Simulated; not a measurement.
# WO4H4, r2SCAN: a self-consistent calculation at fixed positions

Program: an electronic-structure code (development build), plane waves with its own PAW datasets. The system is an isolated atom, molecule or cluster in a periodic box.

## Input

Lengths are in Å, energies in eV and positions fractional. Keys for the starting density, mixing and convergence are left out.

```yaml
crystal:
  lattice:
    - [11.682376, 0.0, 0.0]
    - [0.0, 12.422128, 0.0]
    - [0.0, 0.0, 11.071537]
  atoms:
    - { symbol: W, position: [0.557051971, 0.502535049, 0.460518771], spin: 1 }
    - { symbol: O, position: [0.508902273, 0.569253051, 0.636173149] }
    - { symbol: H, position: [0.425784727, 0.566452902, 0.65404942] }
    - { symbol: O, position: [0.672138192, 0.361257404, 0.480517598] }
    - { symbol: H, position: [0.636002319, 0.308337261, 0.521517366] }
    - { symbol: O, position: [0.65213939, 0.633055379, 0.357482109] }
    - { symbol: H, position: [0.607519378, 0.691662739, 0.34595058] }
    - { symbol: O, position: [0.406615748, 0.467557101, 0.364039815] }
    - { symbol: H, position: [0.327861808, 0.468719742, 0.404524637] }
kpoints:
  mp_grid: { grid: [1, 1, 1], shift: [0.0, 0.0, 0.0] }
magnetization:
  spin_polarized: true
scf:
  occupations: { method: fermi_dirac }
hamiltonian:
  pseudopotentials: { kind: paw }
  xc: r2scan
basis:
  ecutwfc: 500
```

## Result

- Free energy: -12729.6157 eV per cell, -1414.4017 eV per atom (its zero depends on the PAW datasets)
- Energy extrapolated to zero smearing: -12729.6150 eV per cell
- Valence electrons: 42
- k-points at the start of the run: 1
- Spin: collinear
- Total spin moment of the cell: about 2.0 μB

Electrons near each atom are the smooth valence density's integral over a sphere (radii in Å: W 1.40, O 0.95, H 0.66). The spheres may overlap, only waves up to 11 Å⁻¹ are summed, and the values aren't ionic charges. The spin moments are the program's own, from other spheres that don't overlap.

| Atom | Electrons | Spin moment, μB |
|---|---|---|
| W 1 | 11.84 | 1.07 |
| O 2 | 5.72 | 0.01 |
| H 3 | 0.99 | 0.00 |
| O 4 | 5.81 | 0.00 |
| H 5 | 1.23 | 0.00 |
| O 6 | 5.79 | 0.00 |
| H 7 | 1.23 | 0.00 |
| O 8 | 5.73 | 0.02 |
| H 9 | 0.90 | 0.01 |

Long-wave Fourier components of the smooth valence density, as its integral over the cell times exp(-iG·r), in electrons:

| h k l | d, Å | Re | Im |
|---|---|---|---|
| 0 1 0 | 12.422 | -34.8 | 1.61 |
| 1 0 0 | 11.682 | -31.9 | 12.1 |
| 0 0 1 | 11.072 | -32.6 | -9.04 |
| 1 1 0 | 8.510 | 27.1 | -10.0 |
| 1 -1 0 | 8.510 | 27.9 | -5.12 |
| 0 1 1 | 8.265 | 27.5 | 7.97 |
| 0 1 -1 | 8.265 | 26.6 | -6.04 |
| 1 0 1 | 8.036 | 27.6 | -5.53 |
| 1 0 -1 | 8.036 | 21.7 | -15.8 |
| 1 1 1 | 6.747 | -23.3 | 6.84 |
| 1 1 -1 | 6.747 | -22.1 | 8.42 |
| 1 -1 1 | 6.747 | -21.9 | -0.98 |
| 1 -1 -1 | 6.747 | -18.0 | 13.9 |
| 0 2 0 | 6.211 | 18.8 | -2.86 |

This state isn't known to be the ground state.
